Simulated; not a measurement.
# Se4Cu2Al2, PBE: a self-consistent calculation at fixed positions

Program: an electronic-structure code (development build), plane waves with its own PAW datasets. The cell matches entry 1542202 of the Crystallography Open Database, at 1.035 times its volume per atom.

## Input

Lengths are in Å, energies in eV and positions fractional. Keys for the starting density, mixing and convergence are left out.

```yaml
crystal:
  lattice:
    - [0.0, 5.681697, 0.0]
    - [5.681697, 0.0, 0.0]
    - [2.840848, 2.840848, -5.5239]
  atoms:
    - { symbol: Se, position: [0.375, 0.385, 0.75] }
    - { symbol: Se, position: [0.615, 0.125, 0.25] }
    - { symbol: Se, position: [0.875, 0.865, 0.75] }
    - { symbol: Se, position: [0.135, 0.625, 0.25] }
    - { symbol: Cu, position: [0.0, 0.0, 0.0] }
    - { symbol: Cu, position: [0.75, 0.25, 0.5] }
    - { symbol: Al, position: [0.5, 0.5, 0.0] }
    - { symbol: Al, position: [0.25, 0.75, 0.5] }
kpoints:
  mp_grid: { grid: [4, 4, 3], shift: [0.0, 0.0, 0.5] }
magnetization:
  spin_polarized: false
scf:
  occupations: { method: fermi_dirac }
  lower_state_search: "off"
hamiltonian:
  pseudopotentials: { kind: paw }
  xc: pbe
basis:
  ecutwfc: 420
```

## Result

- Free energy: -36206.6394 eV per cell, -4525.8299 eV per atom (its zero depends on the PAW datasets)
- Energy extrapolated to zero smearing: -36206.6394 eV per cell
- Valence electrons: 108
- k-points at the start of the run: 17
- Spin: not polarised

Electrons near each atom are the smooth valence density's integral over a sphere (radii in Å: Se 1.40, Cu 1.40, Al 1.40). The spheres may overlap, only waves up to 11 Å⁻¹ are summed, and the values aren't ionic charges.

| Atom | Electrons |
|---|---|
| Se 1 | 15.17 |
| Se 2 | 15.17 |
| Se 3 | 15.17 |
| Se 4 | 15.17 |
| Cu 5 | 18.47 |
| Cu 6 | 18.47 |
| Al 7 | 2.20 |
| Al 8 | 2.20 |

Long-wave Fourier components of the smooth valence density, as its integral over the cell times exp(-iG·r), in electrons:

| h k l | d, Å | Re | Im |
|---|---|---|---|
| 0 1 0 | 5.053 | 14.3 | -14.3 |
| 1 0 0 | 5.053 | 14.3 | 14.3 |
| 0 1 1 | 5.053 | 14.3 | 14.3 |
| 1 0 1 | 5.053 | 14.3 | -14.3 |
| 1 1 0 | 3.249 | 31.4 | 45.7 |
| 1 -1 1 | 3.249 | 31.4 | 45.7 |
| 1 -1 -1 | 3.249 | 31.4 | -45.7 |
| 1 1 2 | 3.249 | 31.4 | -45.7 |
| 0 1 -1 | 3.090 | 15.3 | 15.3 |
| 1 0 2 | 3.090 | 15.3 | 15.3 |
| 0 1 2 | 3.090 | 15.3 | -15.3 |
| 1 0 -1 | 3.090 | 15.3 | -15.3 |
| 0 2 1 | 2.841 | -12.7 | 0.00 |
| 2 0 1 | 2.841 | -12.7 | 0.00 |

This state isn't known to be the ground state.
